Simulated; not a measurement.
# N6Si8Cl2, r2SCAN: a self-consistent calculation at fixed positions

Program: an electronic-structure code (development build), plane waves with its own PAW datasets. The cell is a known structure type with other elements put in, at an estimated volume, with no exact symmetry. It was generated, and needn't be a real material.

## Input

Lengths are in Å, energies in eV and positions fractional. Keys for the starting density, mixing and convergence are left out.

```yaml
crystal:
  lattice:
    - [-3.59085538, 3.66005588, 4.83340955]
    - [3.56268139, -3.52704969, 4.71715933]
    - [3.44078358, 3.37697789, -4.73747969]
  atoms:
    - { symbol: "N", position: [0.251059, 0.253097, 0.00376] }
    - { symbol: "N", position: [0.749307, 0.751148, 0.99526] }
    - { symbol: "N", position: [0.669403, 0.835976, 0.504044] }
    - { symbol: "N", position: [0.838437, 0.342582, 0.178006] }
    - { symbol: "N", position: [0.343691, 0.162434, 0.506367] }
    - { symbol: "N", position: [0.153021, 0.653934, 0.820171] }
    - { symbol: Si, position: [0.350009, 0.563983, 0.507196] }
    - { symbol: Si, position: [0.554615, 0.051692, 0.209279] }
    - { symbol: Si, position: [0.064503, 0.846394, 0.508248] }
    - { symbol: Si, position: [0.843072, 0.337443, 0.792765] }
    - { symbol: Si, position: [0.170006, 0.664796, 0.224365] }
    - { symbol: Si, position: [0.94979, 0.167476, 0.50988] }
    - { symbol: Si, position: [0.451339, 0.943546, 0.79042] }
    - { symbol: Si, position: [0.659375, 0.451342, 0.492741] }
    - { symbol: Cl, position: [0.997337, 0.996943, 0.001737] }
    - { symbol: Cl, position: [0.497223, 0.501697, 0.005271] }
kpoints:
  mp_grid: { grid: [3, 3, 4], shift: [0.0, 0.0, 0.0] }
magnetization:
  spin_polarized: false
scf:
  occupations: { method: gaussian, width: 0.0394 }
  lower_state_search: "off"
hamiltonian:
  pseudopotentials: { kind: paw }
  xc: r2scan
basis:
  ecutwfc: 500
```

## Result

- Free energy: -9554.3892 eV per cell, -597.1493 eV per atom (its zero depends on the PAW datasets)
- Energy extrapolated to zero smearing: -9554.3866 eV per cell
- Valence electrons: 76
- k-points at the start of the run: 19
- Spin: not polarised

Electrons near each atom are the smooth valence density's integral over a sphere (radii in Å: N 1.02, Si 1.40, Cl 1.28). The spheres may overlap, only waves up to 11 Å⁻¹ are summed, and the values aren't ionic charges.

| Atom | Electrons |
|---|---|
| N 1 | 4.32 |
| N 2 | 4.31 |
| N 3 | 4.27 |
| N 4 | 4.27 |
| N 5 | 4.26 |
| N 6 | 4.27 |
| Si 7 | 3.45 |
| Si 8 | 3.37 |
| Si 9 | 3.32 |
| Si 10 | 3.30 |
| Si 11 | 3.43 |
| Si 12 | 3.30 |
| Si 13 | 3.51 |
| Si 14 | 3.24 |
| Cl 15 | 6.00 |
| Cl 16 | 6.00 |

Long-wave Fourier components of the smooth valence density, as its integral over the cell times exp(-iG·r), in electrons:

| h k l | d, Å | Re | Im |
|---|---|---|---|
| 1 0 0 | 5.737 | -0.11 | 0.12 |
| 1 0 -1 | 5.658 | 0.12 | -0.24 |
| 0 1 0 | 5.631 | -0.28 | 0.37 |
| 0 1 -1 | 5.589 | 0.19 | -0.60 |
| 1 -1 0 | 5.069 | 7.01 | 0.28 |
| 0 0 1 | 4.857 | 6.97 | 0.31 |
| 1 1 -1 | 4.774 | 4.16 | 1.24 |
| 2 0 -1 | 3.517 | 0.74 | -0.24 |
| 1 -1 1 | 3.515 | 6.28 | 0.29 |
| 1 -1 -1 | 3.499 | 6.69 | 0.32 |
| 0 2 -1 | 3.436 | 0.52 | 0.82 |
| 1 1 0 | 3.431 | 0.13 | 0.22 |
| 1 1 -2 | 3.379 | 0.32 | 0.31 |
| 2 -1 0 | 3.056 | -8.53 | 0.31 |

This state isn't known to be the ground state.
